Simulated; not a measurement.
# Sb2Ag6S6, PBE: a self-consistent calculation at fixed positions

Program: an electronic-structure code (development build), plane waves with its own PAW datasets. The cell is strained, with displaced atoms. It was generated, and needn't be a real material.

## Input

Lengths are in Å, energies in eV and positions fractional. Keys for the starting density, mixing and convergence are left out.

```yaml
crystal:
  lattice:
    - [5.637414, 3.266348, 2.977711]
    - [-5.599876, 3.233173, 2.942758]
    - [-0.009962, -6.498052, 2.958611]
  atoms:
    - { symbol: Sb, position: [0.972772, 0.992787, 0.984213] }
    - { symbol: Sb, position: [0.488763, 0.503425, 0.468093] }
    - { symbol: Ag, position: [0.474613, 0.234859, 0.897236] }
    - { symbol: Ag, position: [0.889777, 0.446848, 0.241206] }
    - { symbol: Ag, position: [0.269608, 0.925977, 0.47193] }
    - { symbol: Ag, position: [0.383667, 0.783339, 0.978179] }
    - { symbol: Ag, position: [0.739879, 0.958157, 0.404928] }
    - { symbol: Ag, position: [0.975432, 0.422752, 0.757472] }
    - { symbol: S, position: [0.561913, 0.238362, 0.244991] }
    - { symbol: S, position: [0.249379, 0.577071, 0.266203] }
    - { symbol: S, position: [0.251777, 0.245086, 0.599675] }
    - { symbol: S, position: [0.774675, 0.750976, 0.089927] }
    - { symbol: S, position: [0.75839, 0.079502, 0.758958] }
    - { symbol: S, position: [0.07168, 0.750116, 0.737] }
kpoints:
  mp_grid: { grid: [3, 3, 3], shift: [0.5, 0.0, 0.5] }
magnetization:
  spin_polarized: false
scf:
  occupations: { method: fermi_dirac }
  lower_state_search: "off"
hamiltonian:
  pseudopotentials: { kind: paw }
  xc: pbe
basis:
  ecutwfc: 420
```

## Result

- Free energy: -63925.0657 eV per cell, -4566.0761 eV per atom (its zero depends on the PAW datasets)
- Energy extrapolated to zero smearing: -63925.0654 eV per cell
- Valence electrons: 180
- k-points at the start of the run: 14
- Spin: not polarised

Electrons near each atom are the smooth valence density's integral over a sphere (radii in Å: Sb 1.40, Ag 1.40, S 1.32). The spheres may overlap, only waves up to 11 Å⁻¹ are summed, and the values aren't ionic charges.

| Atom | Electrons |
|---|---|
| Sb 1 | 13.26 |
| Sb 2 | 13.20 |
| Ag 3 | 18.11 |
| Ag 4 | 17.99 |
| Ag 5 | 18.09 |
| Ag 6 | 17.95 |
| Ag 7 | 18.00 |
| Ag 8 | 18.04 |
| S 9 | 5.41 |
| S 10 | 5.51 |
| S 11 | 5.40 |
| S 12 | 5.36 |
| S 13 | 5.50 |
| S 14 | 5.42 |

Long-wave Fourier components of the smooth valence density, as its integral over the cell times exp(-iG·r), in electrons:

| h k l | d, Å | Re | Im |
|---|---|---|---|
| 1 0 0 | 6.586 | -2.02 | 0.40 |
| 0 0 1 | 6.563 | 1.27 | -0.98 |
| 0 1 0 | 6.536 | 6.27 | -0.99 |
| 1 0 -1 | 5.640 | -13.5 | -3.27 |
| 1 -1 0 | 5.619 | -24.0 | -3.09 |
| 0 1 -1 | 5.611 | -13.9 | -3.92 |
| 1 1 -1 | 4.273 | 6.98 | 6.24 |
| 1 -1 1 | 4.269 | -3.03 | -5.33 |
| 1 -1 -1 | 4.267 | -10.3 | -0.98 |
| 1 0 1 | 4.045 | 17.5 | 4.33 |
| 1 1 0 | 4.041 | 4.36 | -3.17 |
| 0 1 1 | 4.033 | 11.9 | -0.70 |
| 2 0 -1 | 3.415 | 32.0 | -8.17 |
| 2 -1 0 | 3.409 | -33.4 | 17.6 |

This state isn't known to be the ground state.
